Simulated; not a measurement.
# Se8Ni4, r2SCAN: a self-consistent calculation at fixed positions

Program: an electronic-structure code (development build), plane waves with its own PAW datasets. The cell is a known structure type with other elements put in, then strained and with its atoms displaced. It was generated, and needn't be a real material.

## Input

Lengths are in Å, energies in eV and positions fractional. Keys for the starting density, mixing and convergence are left out.

```yaml
crystal:
  lattice:
    - [6.600451, 0.001036, 0.002636]
    - [-3.138805, 5.672493, 0.001101]
    - [-0.207819, -2.054498, 6.278425]
  atoms:
    - { symbol: Se, position: [0.367533, 0.482236, 0.223891] }
    - { symbol: Se, position: [0.63435, 0.495965, 0.775251] }
    - { symbol: Ni, position: [0.278644, 0.315486, 0.493631] }
    - { symbol: Ni, position: [0.687812, 0.677682, 0.505341] }
    - { symbol: Se, position: [0.354514, 0.970176, 0.23116] }
    - { symbol: Se, position: [0.63639, 0.023507, 0.7794] }
    - { symbol: Se, position: [0.136506, 0.994087, 0.70813] }
    - { symbol: Se, position: [0.864619, 0.998837, 0.272202] }
    - { symbol: Se, position: [0.138868, 0.503066, 0.714545] }
    - { symbol: Se, position: [0.863366, 0.493525, 0.273884] }
    - { symbol: Ni, position: [0.29994, 0.746088, 0.493952] }
    - { symbol: Ni, position: [0.69877, 0.246945, 0.503946] }
kpoints:
  mp_grid: { grid: [3, 4, 3], shift: [0.5, 0.0, 0.5] }
magnetization:
  spin_polarized: false
scf:
  occupations: { method: fermi_dirac }
  lower_state_search: "off"
hamiltonian:
  pseudopotentials: { kind: paw }
  xc: r2scan
basis:
  ecutwfc: 500
```

## Result

- Free energy: -67206.3519 eV per cell, -5600.5293 eV per atom (its zero depends on the PAW datasets)
- Energy extrapolated to zero smearing: -67206.2011 eV per cell
- Valence electrons: 200
- k-points at the start of the run: 19
- Spin: not polarised

Electrons near each atom are the smooth valence density's integral over a sphere (radii in Å: Se 1.40, Ni 1.38). The spheres may overlap, only waves up to 11 Å⁻¹ are summed, and the values aren't ionic charges.

| Atom | Electrons |
|---|---|
| Se 1 | 15.08 |
| Se 2 | 15.02 |
| Ni 3 | 18.00 |
| Ni 4 | 17.78 |
| Se 5 | 14.88 |
| Se 6 | 14.87 |
| Se 7 | 14.81 |
| Se 8 | 14.81 |
| Se 9 | 15.08 |
| Se 10 | 14.92 |
| Ni 11 | 17.85 |
| Ni 12 | 17.80 |

Long-wave Fourier components of the smooth valence density, as its integral over the cell times exp(-iG·r), in electrons:

| h k l | d, Å | Re | Im |
|---|---|---|---|
| 0 0 1 | 6.279 | -68.8 | -1.02 |
| 1 0 0 | 5.678 | -19.4 | -1.61 |
| 1 -1 0 | 5.578 | -1.05 | 1.49 |
| 0 1 0 | 5.392 | -14.0 | -1.33 |
| 0 1 -1 | 4.914 | 10.8 | 0.06 |
| 1 0 -1 | 4.658 | 8.98 | 4.46 |
| 1 -1 1 | 4.497 | 1.06 | -3.77 |
| 1 -1 -1 | 3.906 | -3.46 | -0.66 |
| 1 0 1 | 3.872 | 4.17 | 2.38 |
| 0 1 1 | 3.578 | 13.6 | -0.41 |
| 2 -1 0 | 3.298 | 13.3 | -1.07 |
| 1 1 -1 | 3.238 | -2.86 | 2.76 |
| 1 1 0 | 3.183 | 9.84 | -1.38 |
| 0 1 -2 | 3.176 | -12.5 | 0.07 |

This state isn't known to be the ground state.
